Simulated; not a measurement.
# Cr2O2Cl2, a composed functional: a self-consistent calculation at fixed positions

Program: an electronic-structure code (development build), plane waves with its own PAW datasets. The cell is a known structure type with other elements put in, then strained and with its atoms displaced. It was generated, and needn't be a real material.

## Input

Lengths are in Å, energies in eV and positions fractional. Keys for the starting density, mixing and convergence are left out.

```yaml
crystal:
  lattice:
    - [3.831592, -0.003593, -0.05494]
    - [-0.003006, 3.217659, 0.076187]
    - [-0.118896, 0.197068, 8.063557]
  atoms:
    - { symbol: Cr, position: [0.247075, 0.200594, 0.081361] }
    - { symbol: Cr, position: [0.759245, 0.74378, 0.900689] }
    - { symbol: O, position: [0.216782, 0.700563, 0.955025] }
    - { symbol: O, position: [0.750218, 0.25422, 0.042091] }
    - { symbol: Cl, position: [0.261577, 0.781339, 0.303297] }
    - { symbol: Cl, position: [0.740805, 0.301684, 0.666445] }
kpoints:
  mp_grid: { grid: [5, 6, 3], shift: [0.5, 0.5, 0.5] }
magnetization:
  spin_polarized: false
scf:
  occupations: { method: methfessel_paxton, width: 0.0943 }
  lower_state_search: "off"
hamiltonian:
  pseudopotentials: { kind: paw }
  xc: { exchange: r2scan, correlation: pbe }
total_charge: -2
basis:
  ecutwfc: 500
```

## Result

- Free energy: -10054.9070 eV per cell, -1675.8178 eV per atom (its zero depends on the PAW datasets)
- Energy extrapolated to zero smearing: -10054.9087 eV per cell
- Valence electrons: 56
- k-points at the start of the run: 45
- Spin: not polarised

Electrons near each atom are the smooth valence density's integral over a sphere (radii in Å: Cr 1.40, O 0.95, Cl 1.28). The spheres may overlap, only waves up to 11 Å⁻¹ are summed, and the values aren't ionic charges.

| Atom | Electrons |
|---|---|
| Cr 1 | 14.66 |
| Cr 2 | 14.45 |
| O 3 | 5.97 |
| O 4 | 5.92 |
| Cl 5 | 6.51 |
| Cl 6 | 6.43 |

Long-wave Fourier components of the smooth valence density, as its integral over the cell times exp(-iG·r), in electrons:

| h k l | d, Å | Re | Im |
|---|---|---|---|
| 0 0 1 | 8.054 | 27.9 | 0.83 |
| 0 0 2 | 4.027 | 11.8 | 0.01 |
| 1 0 0 | 3.830 | 1.29 | 0.14 |
| 1 0 -1 | 3.499 | 18.0 | -1.85 |
| 1 0 1 | 3.421 | -14.0 | -0.57 |
| 0 1 0 | 3.215 | 0.64 | 0.38 |
| 0 1 1 | 3.036 | -4.92 | -3.60 |
| 0 1 -1 | 2.938 | 7.25 | 3.71 |
| 1 0 -2 | 2.817 | 8.27 | -1.62 |
| 1 0 2 | 2.736 | -5.72 | 0.09 |
| 0 0 3 | 2.685 | 8.99 | 1.40 |
| 0 1 2 | 2.574 | -22.9 | -4.70 |
| 1 -1 0 | 2.463 | 3.48 | -4.21 |
| 1 1 0 | 2.462 | -3.92 | -2.03 |

This state isn't known to be the ground state.
